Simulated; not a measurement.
# Zn3Si2O10, r2SCAN: a self-consistent calculation at fixed positions

Program: an electronic-structure code (development build), plane waves with its own PAW datasets. The cell is a crystal's, with a point defect. It was generated, and needn't be a real material.

## Input

Lengths are in Å, energies in eV and positions fractional. Keys for the starting density, mixing and convergence are left out.

```yaml
crystal:
  lattice:
    - [-0.042151, 0.290986, 4.922176]
    - [4.424475, -5.435664, 2.11892]
    - [4.207149, 5.236319, -2.187451]
  atoms:
    - { symbol: Zn, position: [0.19053, 0.625765, 0.941599] }
    - { symbol: Zn, position: [0.866722, 0.964837, 0.640923] }
    - { symbol: Zn, position: [0.181399, 0.048997, 0.379001] }
    - { symbol: Si, position: [0.407705, 0.144727, 0.856887] }
    - { symbol: Si, position: [0.656228, 0.845495, 0.12691] }
    - { symbol: O, position: [0.160561, 0.383744, 0.953313] }
    - { symbol: O, position: [0.632577, 0.647184, 0.065978] }
    - { symbol: O, position: [0.197373, 0.029795, 0.630569] }
    - { symbol: O, position: [0.580107, 0.956767, 0.348419] }
    - { symbol: O, position: [0.676887, 0.154374, 0.849343] }
    - { symbol: O, position: [0.005466, 0.837806, 0.170165] }
    - { symbol: O, position: [0.012968, 0.295095, 0.304111] }
    - { symbol: O, position: [0.017355, 0.686094, 0.70599] }
    - { symbol: O, position: [0.428139, 0.987244, 0.004008] }
    - { symbol: O, position: [0.516981, 0.511318, 0.493508] }
kpoints:
  mp_grid: { grid: [4, 3, 3], shift: [0.5, 0.5, 0.5] }
magnetization:
  spin_polarized: false
scf:
  occupations: { method: fermi_dirac, width: 0.0445 }
  lower_state_search: "off"
hamiltonian:
  pseudopotentials: { kind: paw }
  xc: r2scan
basis:
  ecutwfc: 500
```

## Result

- Free energy: -16925.1361 eV per cell, -1128.3424 eV per atom (its zero depends on the PAW datasets)
- Energy extrapolated to zero smearing: -16925.0576 eV per cell
- Valence electrons: 104
- k-points at the start of the run: 18
- Spin: not polarised

Electrons near each atom are the smooth valence density's integral over a sphere (radii in Å: Zn 1.40, Si 1.40, O 0.95). The spheres may overlap, only waves up to 11 Å⁻¹ are summed, and the values aren't ionic charges.

| Atom | Electrons |
|---|---|
| Zn 1 | 11.93 |
| Zn 2 | 11.58 |
| Zn 3 | 12.01 |
| Si 4 | 6.92 |
| Si 5 | 8.40 |
| O 6 | 5.52 |
| O 7 | 5.90 |
| O 8 | 5.86 |
| O 9 | 5.79 |
| O 10 | 6.04 |
| O 11 | 5.77 |
| O 12 | 5.22 |
| O 13 | 5.45 |
| O 14 | 5.95 |
| O 15 | 5.04 |

Long-wave Fourier components of the smooth valence density, as its integral over the cell times exp(-iG·r), in electrons:

| h k l | d, Å | Re | Im |
|---|---|---|---|
| 0 1 0 | 6.917 | 22.6 | 8.97 |
| 0 0 1 | 6.618 | 5.44 | 3.16 |
| 0 1 -1 | 5.450 | -16.3 | 10.4 |
| 1 0 0 | 4.672 | 11.2 | -11.2 |
| 0 1 1 | 4.312 | -17.2 | 5.69 |
| 1 1 -1 | 4.288 | 12.4 | 5.17 |
| 1 0 -1 | 4.282 | -4.27 | -8.80 |
| 1 1 0 | 4.236 | -1.39 | 5.98 |
| 1 -1 0 | 3.587 | 4.33 | 1.34 |
| 1 0 1 | 3.476 | -7.58 | -0.21 |
| 0 2 0 | 3.459 | 20.6 | -10.5 |
| 0 2 -1 | 3.404 | -28.3 | -8.44 |
| 0 0 2 | 3.309 | 7.72 | 5.88 |
| 0 1 -2 | 3.295 | -28.8 | 7.65 |

This state isn't known to be the ground state.
